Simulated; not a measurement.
# Fe4O10As2, r2SCAN: a self-consistent calculation at fixed positions

Program: an electronic-structure code (development build), plane waves with its own PAW datasets. The cell is a known structure type with other elements put in, at an estimated volume. It was generated, and needn't be a real material.

## Input

Lengths are in Å, energies in eV and positions fractional. Keys for the starting density, mixing and convergence are left out.

```yaml
crystal:
  lattice:
    - [2.002624, 3.82132, 3.254771]
    - [2.002624, -3.82132, 3.254771]
    - [3.369616, 0.0, -6.509543]
  atoms:
    - { symbol: Fe, position: [0.5, 0.5, 0.0] }
    - { symbol: Fe, position: [0.0, 0.0, 0.5] }
    - { symbol: Fe, position: [0.0, 0.5, 0.5] }
    - { symbol: Fe, position: [0.0, 0.5, 0.0] }
    - { symbol: O, position: [0.317, 0.805, 0.621] }
    - { symbol: O, position: [0.695, 0.183, 0.879] }
    - { symbol: O, position: [0.683, 0.195, 0.379] }
    - { symbol: O, position: [0.305, 0.817, 0.121] }
    - { symbol: O, position: [0.783, 0.803, 0.606] }
    - { symbol: O, position: [0.697, 0.717, 0.894] }
    - { symbol: O, position: [0.217, 0.197, 0.394] }
    - { symbol: O, position: [0.303, 0.283, 0.106] }
    - { symbol: O, position: [0.1175, 0.3825, 0.75] }
    - { symbol: O, position: [0.8825, 0.6175, 0.25] }
    - { symbol: As, position: [0.3744, 0.1256, 0.25] }
    - { symbol: As, position: [0.6256, 0.8744, 0.75] }
kpoints:
  mp_grid: { grid: [4, 4, 3], shift: [0.5, 0.5, 0.0] }
magnetization:
  spin_polarized: false
scf:
  occupations: { method: fermi_dirac, width: 0.0221 }
  lower_state_search: "off"
hamiltonian:
  pseudopotentials: { kind: paw }
  xc: r2scan
basis:
  ecutwfc: 500
```

## Result

- Free energy: -33344.9311 eV per cell, -2084.0582 eV per atom (its zero depends on the PAW datasets)
- Energy extrapolated to zero smearing: -33344.9219 eV per cell
- Valence electrons: 154
- k-points at the start of the run: 16
- Spin: not polarised

Electrons near each atom are the smooth valence density's integral over a sphere (radii in Å: Fe 1.40, O 0.95, As 1.40). The spheres may overlap, only waves up to 11 Å⁻¹ are summed, and the values aren't ionic charges.

| Atom | Electrons |
|---|---|
| Fe 1 | 15.56 |
| Fe 2 | 15.56 |
| Fe 3 | 15.71 |
| Fe 4 | 15.71 |
| O 5 | 6.01 |
| O 6 | 6.01 |
| O 7 | 6.01 |
| O 8 | 6.01 |
| O 9 | 6.04 |
| O 10 | 6.04 |
| O 11 | 6.04 |
| O 12 | 6.04 |
| O 13 | 5.62 |
| O 14 | 5.62 |
| As 15 | 19.41 |
| As 16 | 19.41 |

Long-wave Fourier components of the smooth valence density, as its integral over the cell times exp(-iG·r), in electrons:

| h k l | d, Å | Re | Im |
|---|---|---|---|
| 0 1 0 | 4.973 | -8.74 | 0.00 |
| 1 0 0 | 4.973 | 8.74 | 0.00 |
| 0 1 -1 | 4.956 | -8.21 | 0.00 |
| 1 0 -1 | 4.956 | -8.21 | 0.00 |
| 1 -1 0 | 3.821 | -0.90 | 0.00 |
| 0 1 1 | 3.318 | -47.0 | 0.00 |
| 1 0 1 | 3.318 | -47.0 | 0.00 |
| 0 1 -2 | 3.302 | -47.8 | 0.00 |
| 1 0 -2 | 3.302 | 47.8 | 0.00 |
| 1 1 0 | 3.275 | -32.5 | 0.00 |
| 1 -1 1 | 3.265 | -32.3 | 0.00 |
| 1 -1 -1 | 3.265 | 32.3 | 0.00 |
| 1 1 -2 | 3.255 | 30.3 | 0.00 |
| 0 0 2 | 3.141 | 22.0 | 0.00 |

This state isn't known to be the ground state.
